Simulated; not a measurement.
# TlAu2Ga2, a composed functional: a self-consistent calculation at fixed positions

Program: an electronic-structure code (development build), plane waves with its own PAW datasets. The cell is a known structure type with other elements put in, at an estimated volume. It was generated, and needn't be a real material.

## Input

Lengths are in Å, energies in eV and positions fractional. Keys for the starting density, mixing and convergence are left out.

```yaml
crystal:
  lattice:
    - [0.0, 4.467473, 0.0]
    - [4.467473, 0.0, 0.0]
    - [2.233737, 2.233737, -5.181028]
  atoms:
    - { symbol: Tl, position: [0.0, 0.0, 0.0] }
    - { symbol: Au, position: [0.75, 0.25, 0.5] }
    - { symbol: Au, position: [0.25, 0.75, 0.5] }
    - { symbol: Ga, position: [0.362, 0.362, 0.276] }
    - { symbol: Ga, position: [0.638, 0.638, 0.724] }
kpoints:
  mp_grid: { grid: [3, 3, 2], shift: [0, 0, 0] }
magnetization:
  spin_polarized: false
scf:
  occupations: { method: cold, width: 0.1673 }
hamiltonian:
  pseudopotentials: { kind: paw }
  xc: { preset: r2scan0, exx: 0.321 }
basis:
  ecutwfc: 500
```

## Result

The hybrid ran on the mesh above. Its free energy and density were then corrected to a 5×5×4 mesh, by adding the change that an r2SCAN run showed between the two meshes.

- Free energy: -45352.1239 eV per cell, -9070.4248 eV per atom (its zero depends on the PAW datasets)
- Valence electrons: 77
- k-points at the start of the run: 8
- Spin: not polarised

Electrons near each atom are the smooth valence density's integral over a sphere (radii in Å: Tl 1.40, Au 1.40, Ga 1.40). The spheres may overlap, only waves up to 11 Å⁻¹ are summed, and the values aren't ionic charges.

| Atom | Electrons |
|---|---|
| Tl 1 | 11.16 |
| Au 2 | 18.07 |
| Au 3 | 18.07 |
| Ga 4 | 12.15 |
| Ga 5 | 12.15 |

Long-wave Fourier components of the smooth valence density, as its integral over the cell times exp(-iG·r), in electrons:

| h k l | d, Å | Re | Im |
|---|---|---|---|
| 0 0 1 | 5.181 | -25.4 | 0.00 |
| 0 1 0 | 4.102 | -4.51 | 0.00 |
| 0 1 1 | 4.102 | -4.51 | 0.00 |
| 1 0 0 | 4.102 | -4.51 | 0.00 |
| 1 0 1 | 4.102 | -4.51 | 0.00 |
| 1 1 1 | 3.159 | 1.43 | 0.00 |
| 1 -1 0 | 3.159 | 1.42 | 0.00 |
| 0 1 2 | 2.733 | 20.9 | 0.00 |
| 0 1 -1 | 2.733 | 20.9 | 0.00 |
| 1 0 2 | 2.733 | 20.9 | 0.00 |
| 1 0 -1 | 2.733 | 20.9 | 0.00 |
| 1 1 0 | 2.697 | 24.6 | 0.00 |
| 1 1 2 | 2.697 | 24.5 | 0.00 |
| 1 -1 1 | 2.697 | 24.5 | 0.00 |

This state isn't known to be the ground state.
